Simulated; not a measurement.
# NaZn4As3, r2SCAN: a self-consistent calculation at fixed positions

Program: an electronic-structure code (development build), plane waves with its own PAW datasets. The cell matches entry 4326072 of the Crystallography Open Database, at 0.976 times its volume per atom.

## Input

Lengths are in Å, energies in eV and positions fractional. Keys for the starting density, mixing and convergence are left out.

```yaml
crystal:
  lattice:
    - [2.067851, 3.581617, 0.0]
    - [-2.067851, 3.581617, 0.0]
    - [0.0, -2.387745, 10.864804]
  atoms:
    - { symbol: Na, position: [0.5, 0.5, 0.5] }
    - { symbol: Zn, position: [0.09206, 0.09206, 0.27618] }
    - { symbol: Zn, position: [0.90794, 0.90794, 0.72382] }
    - { symbol: Zn, position: [0.3006, 0.3006, 0.9018] }
    - { symbol: Zn, position: [0.6994, 0.6994, 0.0982] }
    - { symbol: As, position: [0.22599, 0.22599, 0.67797] }
    - { symbol: As, position: [0.77401, 0.77401, 0.32203] }
    - { symbol: As, position: [0.0, 0.0, 0.0] }
kpoints:
  mp_grid: { grid: [5, 5, 2], shift: [0.0, 0.0, 0.0] }
magnetization:
  spin_polarized: false
scf:
  occupations: { method: fermi_dirac, width: 0.0189 }
  lower_state_search: "off"
hamiltonian:
  pseudopotentials: { kind: paw }
  xc: r2scan
basis:
  ecutwfc: 500
```

## Result

- Free energy: -29387.7831 eV per cell, -3673.4729 eV per atom (its zero depends on the PAW datasets)
- Energy extrapolated to zero smearing: -29387.7831 eV per cell
- Valence electrons: 102
- k-points at the start of the run: 18
- Spin: not polarised

Electrons near each atom are the smooth valence density's integral over a sphere (radii in Å: Na 1.40, Zn 1.40, As 1.40). The spheres may overlap, only waves up to 11 Å⁻¹ are summed, and the values aren't ionic charges.

| Atom | Electrons |
|---|---|
| Na 1 | 8.27 |
| Zn 2 | 11.32 |
| Zn 3 | 11.32 |
| Zn 4 | 11.26 |
| Zn 5 | 11.26 |
| As 6 | 14.32 |
| As 7 | 14.32 |
| As 8 | 14.30 |

Long-wave Fourier components of the smooth valence density, as its integral over the cell times exp(-iG·r), in electrons:

| h k l | d, Å | Re | Im |
|---|---|---|---|
| 0 0 1 | 10.865 | 8.20 | 0.00 |
| 0 0 2 | 5.432 | -8.25 | 0.00 |
| 0 0 3 | 3.622 | 30.0 | 0.00 |
| 0 1 0 | 3.560 | 17.1 | 0.00 |
| 1 0 0 | 3.560 | 17.1 | 0.00 |
| 1 1 -1 | 3.560 | 17.1 | 0.00 |
| 0 1 -1 | 3.498 | -10.4 | 0.00 |
| 1 0 -1 | 3.498 | -10.4 | 0.00 |
| 1 1 0 | 3.498 | -10.4 | 0.00 |
| 0 1 1 | 3.279 | 28.5 | 0.00 |
| 1 0 1 | 3.279 | 28.5 | 0.00 |
| 1 1 -2 | 3.279 | 28.5 | 0.00 |
| 0 1 -2 | 3.139 | -16.0 | 0.00 |
| 1 0 -2 | 3.139 | -16.0 | 0.00 |

This state isn't known to be the ground state.
